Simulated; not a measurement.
# CeP, r2SCAN: a self-consistent calculation at fixed positions

Program: an electronic-structure code (development build), plane waves with its own PAW datasets. The cell is a known structure type with other elements put in, at an estimated volume. It was generated, and needn't be a real material.

## Input

Lengths are in Å, energies in eV and positions fractional. Keys for the starting density, mixing and convergence are left out.

```yaml
crystal:
  lattice:
    - [0.0, 3.050648, 3.050648]
    - [3.050648, 0.0, 3.050648]
    - [3.050648, 3.050648, 0.0]
  atoms:
    - { symbol: Ce, position: [0.0, 0.0, 0.0] }
    - { symbol: P, position: [0.5, 0.5, 0.5] }
kpoints:
  mp_grid: { grid: [5, 5, 5], shift: [0.0, 0.0, 0.0] }
magnetization:
  spin_polarized: false
scf:
  occupations: { method: fermi_dirac, width: 0.0895 }
  lower_state_search: standard
hamiltonian:
  pseudopotentials: { kind: paw }
  xc: r2scan
basis:
  ecutwfc: 500
```

## Result

- Free energy: -7352.0173 eV per cell, -3676.0086 eV per atom (its zero depends on the PAW datasets)
- Energy extrapolated to zero smearing: -7351.9240 eV per cell
- Valence electrons: 17
- k-points at the start of the run: 10
- Spin: not polarised

Electrons near each atom are the smooth valence density's integral over a sphere (radii in Å: Ce 1.40, P 1.39). The spheres may overlap, only waves up to 11 Å⁻¹ are summed, and the values aren't ionic charges.

| Atom | Electrons |
|---|---|
| Ce 1 | 9.17 |
| P 2 | 4.48 |

Long-wave Fourier components of the smooth valence density, as its integral over the cell times exp(-iG·r), in electrons:

| h k l | d, Å | Re | Im |
|---|---|---|---|
| 0 1 0 | 3.523 | 3.23 | 0.00 |
| 1 0 0 | 3.523 | 3.23 | 0.00 |
| 1 1 1 | 3.523 | 3.23 | 0.00 |
| 0 0 1 | 3.523 | 3.23 | 0.00 |
| 0 1 1 | 3.051 | 6.53 | 0.00 |
| 1 0 1 | 3.051 | 6.53 | 0.00 |
| 1 1 0 | 3.051 | 6.53 | 0.00 |
| 1 1 2 | 2.157 | 2.54 | 0.00 |
| 1 -1 0 | 2.157 | 2.54 | 0.00 |
| 0 1 -1 | 2.157 | 2.54 | 0.00 |
| 1 0 -1 | 2.157 | 2.54 | 0.00 |
| 1 2 1 | 2.157 | 2.54 | 0.00 |
| 2 1 1 | 2.157 | 2.54 | 0.00 |
| 0 2 1 | 1.840 | 0.97 | 0.00 |

This state isn't known to be the ground state.
